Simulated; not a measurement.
# YTl, HSE06: a self-consistent calculation at fixed positions

Program: an electronic-structure code (development build), plane waves with its own PAW datasets. The cell is a known structure type with other elements put in, then strained and with its atoms displaced. It was generated, and needn't be a real material.

## Input

Lengths are in Å, energies in eV and positions fractional. Keys for the starting density, mixing and convergence are left out.

```yaml
crystal:
  lattice:
    - [-0.084772, 3.017987, 3.049889]
    - [3.108565, -0.106639, 3.071756]
    - [3.082189, 3.013479, -0.080264]
  atoms:
    - { symbol: "Y", position: [0.037945, 0.995252, 0.019343] }
    - { symbol: Tl, position: [0.514138, 0.457432, 0.521008] }
kpoints:
  mp_grid: { grid: [3, 3, 3], shift: [0, 0, 0] }
magnetization:
  spin_polarized: false
scf:
  occupations: { method: fermi_dirac }
hamiltonian:
  pseudopotentials: { kind: paw }
  xc: hse06
basis:
  ecutwfc: 420
```

## Result

The hybrid ran on the mesh above. Its free energy and density were then corrected to a 5×5×5 mesh, by adding the change that a PBE run showed between the two meshes.

- Free energy: -15298.9912 eV per cell, -7649.4956 eV per atom (its zero depends on the PAW datasets)
- Valence electrons: 24
- k-points at the start of the run: 14
- Spin: not polarised

Electrons near each atom are the smooth valence density's integral over a sphere (radii in Å: Y 1.40, Tl 1.40). The spheres may overlap, only waves up to 11 Å⁻¹ are summed, and the values aren't ionic charges.

| Atom | Electrons |
|---|---|
| Y 1 | 8.79 |
| Tl 2 | 11.48 |

Long-wave Fourier components of the smooth valence density, as its integral over the cell times exp(-iG·r), in electrons:

| h k l | d, Å | Re | Im |
|---|---|---|---|
| 0 1 0 | 3.642 | -1.70 | -2.01 |
| 1 0 0 | 3.606 | -2.15 | -0.75 |
| 0 0 1 | 3.600 | -1.97 | 0.33 |
| 1 1 1 | 3.477 | -2.34 | -2.35 |
| 0 1 1 | 3.136 | 12.5 | 0.49 |
| 1 1 0 | 3.099 | 12.2 | 0.18 |
| 1 0 1 | 3.066 | 11.8 | -3.38 |
| 1 -1 0 | 2.233 | 7.67 | -2.52 |
| 1 0 -1 | 2.226 | 8.00 | -0.20 |
| 0 1 -1 | 2.217 | 7.58 | 2.28 |
| 1 2 1 | 2.183 | 7.45 | 0.38 |
| 1 1 2 | 2.154 | 7.32 | -1.82 |
| 2 1 1 | 2.144 | 7.08 | -1.95 |
| 1 -1 -1 | 1.909 | -0.73 | 0.34 |

This state isn't known to be the ground state.
